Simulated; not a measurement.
# Li4Zn2Sn2Se8, LDA: a self-consistent calculation at fixed positions

Program: an electronic-structure code (development build), plane waves with its own PAW datasets. The cell is a slab in vacuum. It was generated, and needn't be a real material.

## Input

Lengths are in Å, energies in eV and positions fractional. Keys for the starting density, mixing and convergence are left out.

```yaml
crystal:
  lattice:
    - [6.709879, 0.0, 0.0]
    - [0.055419, 7.049448, 0.0]
    - [0.0, 0.0, 20.90460524]
  atoms:
    - { symbol: Li, position: [0.363139, 0.155348, 0.6569828] }
    - { symbol: Li, position: [0.876255, 0.833669, 0.45025086] }
    - { symbol: Li, position: [0.362857, 0.656342, 0.54829707] }
    - { symbol: Li, position: [0.861783, 0.329814, 0.3430172] }
    - { symbol: Zn, position: [0.37384, 0.677944, 0.35040032] }
    - { symbol: Zn, position: [0.857117, 0.32253, 0.5525184] }
    - { symbol: Sn, position: [0.855066, 0.830048, 0.65678794] }
    - { symbol: Sn, position: [0.36326, 0.172803, 0.4512008] }
    - { symbol: Se, position: [0.476718, 0.812948, 0.65363365] }
    - { symbol: Se, position: [0.990611, 0.176918, 0.4524374] }
    - { symbol: Se, position: [0.482927, 0.351238, 0.35276487] }
    - { symbol: Se, position: [0.985879, 0.655103, 0.55164153] }
    - { symbol: Se, position: [0.490316, 0.847212, 0.44967283] }
    - { symbol: Se, position: [0.98343, 0.165179, 0.65287107] }
    - { symbol: Se, position: [0.989833, 0.666947, 0.35083594] }
    - { symbol: Se, position: [0.494219, 0.322611, 0.55556495] }
kpoints:
  mp_grid: { grid: [3, 3, 1], shift: [0.0, 0.5, 0.0] }
magnetization:
  spin_polarized: false
scf:
  occupations: { method: fermi_dirac }
hamiltonian:
  pseudopotentials: { kind: paw }
  xc: lda
basis:
  ecutwfc: 420
```

## Result

- Free energy: -62131.6628 eV per cell, -3883.2289 eV per atom (its zero depends on the PAW datasets)
- Energy extrapolated to zero smearing: -62131.5719 eV per cell
- Valence electrons: 192
- k-points at the start of the run: 5
- Spin: not polarised

Electrons near each atom are the smooth valence density's integral over a sphere (radii in Å: Li 1.40, Zn 1.40, Sn 1.40, Se 1.40). The spheres may overlap, only waves up to 11 Å⁻¹ are summed, and the values aren't ionic charges.

| Atom | Electrons |
|---|---|
| Li 1 | 2.64 |
| Li 2 | 2.80 |
| Li 3 | 2.79 |
| Li 4 | 2.59 |
| Zn 5 | 11.09 |
| Zn 6 | 11.28 |
| Sn 7 | 12.21 |
| Sn 8 | 12.38 |
| Se 9 | 14.95 |
| Se 10 | 15.06 |
| Se 11 | 15.03 |
| Se 12 | 14.97 |
| Se 13 | 15.07 |
| Se 14 | 15.01 |
| Se 15 | 14.88 |
| Se 16 | 15.06 |

Long-wave Fourier components of the smooth valence density, as the integral over the cell of the density times exp(-iG·r), in electrons:

| h k l | d, Å | Re | Im |
|---|---|---|---|
| 0 0 1 | 20.905 | -145 | 3.02 |
| 0 0 2 | 10.452 | 43.5 | -1.41 |
| 0 1 0 | 7.049 | -0.71 | -0.27 |
| 0 0 3 | 6.968 | 33.9 | -3.04 |
| 1 0 0 | 6.710 | -0.98 | 0.51 |
| 0 1 1 | 6.680 | 0.06 | 28.4 |
| 0 1 -1 | 6.680 | 1.01 | -14.0 |
| 1 0 1 | 6.389 | -14.5 | 12.8 |
| 1 0 -1 | 6.389 | 16.8 | -12.6 |
| 0 1 2 | 5.844 | 0.05 | -34.7 |
| 0 1 -2 | 5.844 | 0.88 | -6.22 |
| 1 0 2 | 5.646 | 19.8 | -18.0 |
| 1 0 -2 | 5.646 | -21.7 | 16.0 |
| 0 0 4 | 5.226 | -40.8 | 4.46 |

This state isn't known to be the ground state.
